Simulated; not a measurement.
# Pt2, r2SCAN: a self-consistent calculation at fixed positions

Program: an electronic-structure code (development build), plane waves with its own PAW datasets. The cell is a known structure type with other elements put in, then strained and with its atoms displaced. It was generated, and needn't be a real material.

## Input

Lengths are in Å, energies in eV and positions fractional. Keys for the starting density, mixing and convergence are left out.

```yaml
crystal:
  lattice:
    - [3.15545, -0.057636, -0.041453]
    - [-1.627639, 2.747326, 0.060642]
    - [-0.067308, 0.074837, 5.067113]
  atoms:
    - { symbol: Pt, position: [0.442916, 0.721463, 0.278657] }
    - { symbol: Pt, position: [0.663802, 0.398951, 0.780463] }
kpoints:
  mp_grid: { grid: [7, 7, 4], shift: [0.5, 0.0, 0.5] }
magnetization:
  spin_polarized: false
scf:
  occupations: { method: fermi_dirac }
  lower_state_search: "off"
hamiltonian:
  pseudopotentials: { kind: paw }
  xc: r2scan
basis:
  ecutwfc: 500
```

## Result

- Free energy: -25071.4919 eV per cell, -12535.7460 eV per atom (its zero depends on the PAW datasets)
- Energy extrapolated to zero smearing: -25071.4140 eV per cell
- Valence electrons: 36
- k-points at the start of the run: 98
- Spin: not polarised

Electrons near each atom are the smooth valence density's integral over a sphere (radii in Å: Pt 1.40). The spheres may overlap, only waves up to 11 Å⁻¹ are summed, and the values aren't ionic charges.

| Atom | Electrons |
|---|---|
| Pt 1 | 16.53 |
| Pt 2 | 16.53 |

Long-wave Fourier components of the smooth valence density, as its integral over the cell times exp(-iG·r), in electrons:

| h k l | d, Å | Re | Im |
|---|---|---|---|
| 0 0 1 | 5.064 | 0.17 | -0.03 |
| 1 -1 0 | 2.771 | -2.67 | -0.12 |
| 0 1 0 | 2.716 | -9.63 | 3.83 |
| 1 0 0 | 2.685 | -14.0 | 4.88 |
| 0 0 2 | 2.532 | -16.8 | 6.56 |
| 1 -1 -1 | 2.470 | -16.9 | -3.94 |
| 0 1 1 | 2.423 | 12.2 | -7.72 |
| 1 -1 1 | 2.393 | 16.5 | -2.37 |
| 1 0 -1 | 2.380 | 10.5 | -1.58 |
| 0 1 -1 | 2.366 | -13.8 | 2.70 |
| 1 0 1 | 2.365 | -9.22 | 5.29 |
| 1 -1 -2 | 1.905 | 1.37 | 0.60 |
| 0 1 2 | 1.879 | 4.52 | -4.20 |
| 1 0 -2 | 1.849 | 8.61 | 0.31 |

This state isn't known to be the ground state.
